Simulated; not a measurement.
# Sn4Nb10Ga2, a composed functional: a self-consistent calculation at fixed positions

Program: an electronic-structure code (development build), plane waves with its own PAW datasets. The cell is a known structure type with other elements put in, at an estimated volume. It was generated, and needn't be a real material.

## Input

Lengths are in Å, energies in eV and positions fractional. Keys for the starting density, mixing and convergence are left out.

```yaml
crystal:
  lattice:
    - [0.0, 0.0, 5.107051]
    - [5.238753, -5.238753, 2.553526]
    - [5.238753, 5.238753, -2.553526]
  atoms:
    - { symbol: Sn, position: [0.6683, 0.5, 0.8366] }
    - { symbol: Sn, position: [0.1683, 0.1634, 0.5] }
    - { symbol: Sn, position: [0.3317, 0.5, 0.1634] }
    - { symbol: Sn, position: [0.8317, 0.8366, 0.5] }
    - { symbol: Nb, position: [0.21346, 0.85692, 0.28384] }
    - { symbol: Nb, position: [0.07038, 0.71616, 0.85692] }
    - { symbol: Nb, position: [0.78654, 0.14308, 0.71616] }
    - { symbol: Nb, position: [0.92962, 0.28384, 0.14308] }
    - { symbol: Nb, position: [0.28654, 0.28384, 0.85692] }
    - { symbol: Nb, position: [0.42962, 0.85692, 0.71616] }
    - { symbol: Nb, position: [0.71346, 0.71616, 0.14308] }
    - { symbol: Nb, position: [0.57038, 0.14308, 0.28384] }
    - { symbol: Nb, position: [0.75, 0.5, 0.5] }
    - { symbol: Nb, position: [0.25, 0.5, 0.5] }
    - { symbol: Ga, position: [0.25, 0.0, 0.0] }
    - { symbol: Ga, position: [0.75, 0.0, 0.0] }
kpoints:
  mp_grid: { grid: [4, 3, 3], shift: [0.5, 0.0, 0.0] }
magnetization:
  spin_polarized: false
scf:
  occupations: { method: fermi_dirac, width: 0.0191 }
  lower_state_search: "off"
hamiltonian:
  pseudopotentials: { kind: paw }
  xc: { exchange: r2scan, correlation: pbe }
basis:
  ecutwfc: 500
```

## Result

- Free energy: -77367.8059 eV per cell, -4835.4879 eV per atom (its zero depends on the PAW datasets)
- Energy extrapolated to zero smearing: -77367.8008 eV per cell
- Valence electrons: 212
- k-points at the start of the run: 12
- Spin: not polarised

Electrons near each atom are the smooth valence density's integral over a sphere (radii in Å: Sn 1.40, Nb 1.40, Ga 1.40). The spheres may overlap, only waves up to 11 Å⁻¹ are summed, and the values aren't ionic charges.

| Atom | Electrons |
|---|---|
| Sn 1 | 12.70 |
| Sn 2 | 12.70 |
| Sn 3 | 12.70 |
| Sn 4 | 12.70 |
| Nb 5 | 11.37 |
| Nb 6 | 11.37 |
| Nb 7 | 11.37 |
| Nb 8 | 11.37 |
| Nb 9 | 11.37 |
| Nb 10 | 11.37 |
| Nb 11 | 11.37 |
| Nb 12 | 11.37 |
| Nb 13 | 11.56 |
| Nb 14 | 11.56 |
| Ga 15 | 12.79 |
| Ga 16 | 12.79 |

Long-wave Fourier components of the smooth valence density, as its integral over the cell times exp(-iG·r), in electrons:

| h k l | d, Å | Re | Im |
|---|---|---|---|
| 0 0 1 | 7.409 | 7.98 | 0.00 |
| 0 1 0 | 7.409 | 7.98 | 0.00 |
| 0 1 -1 | 5.239 | 8.95 | 0.00 |
| 0 1 1 | 5.239 | 8.95 | 0.00 |
| 0 0 2 | 3.704 | 9.24 | 0.00 |
| 0 2 0 | 3.704 | 9.24 | 0.00 |
| 1 0 1 | 3.453 | -9.65 | 0.00 |
| 1 0 -2 | 3.453 | 9.65 | 0.00 |
| 1 1 -2 | 3.453 | -9.65 | 0.00 |
| 1 1 1 | 3.453 | 9.64 | 0.00 |
| 1 2 0 | 3.453 | -9.65 | 0.00 |
| 1 2 -1 | 3.453 | 9.65 | 0.00 |
| 1 -1 0 | 3.453 | 9.65 | 0.00 |
| 1 -1 -1 | 3.453 | -9.64 | 0.00 |

This state isn't known to be the ground state.
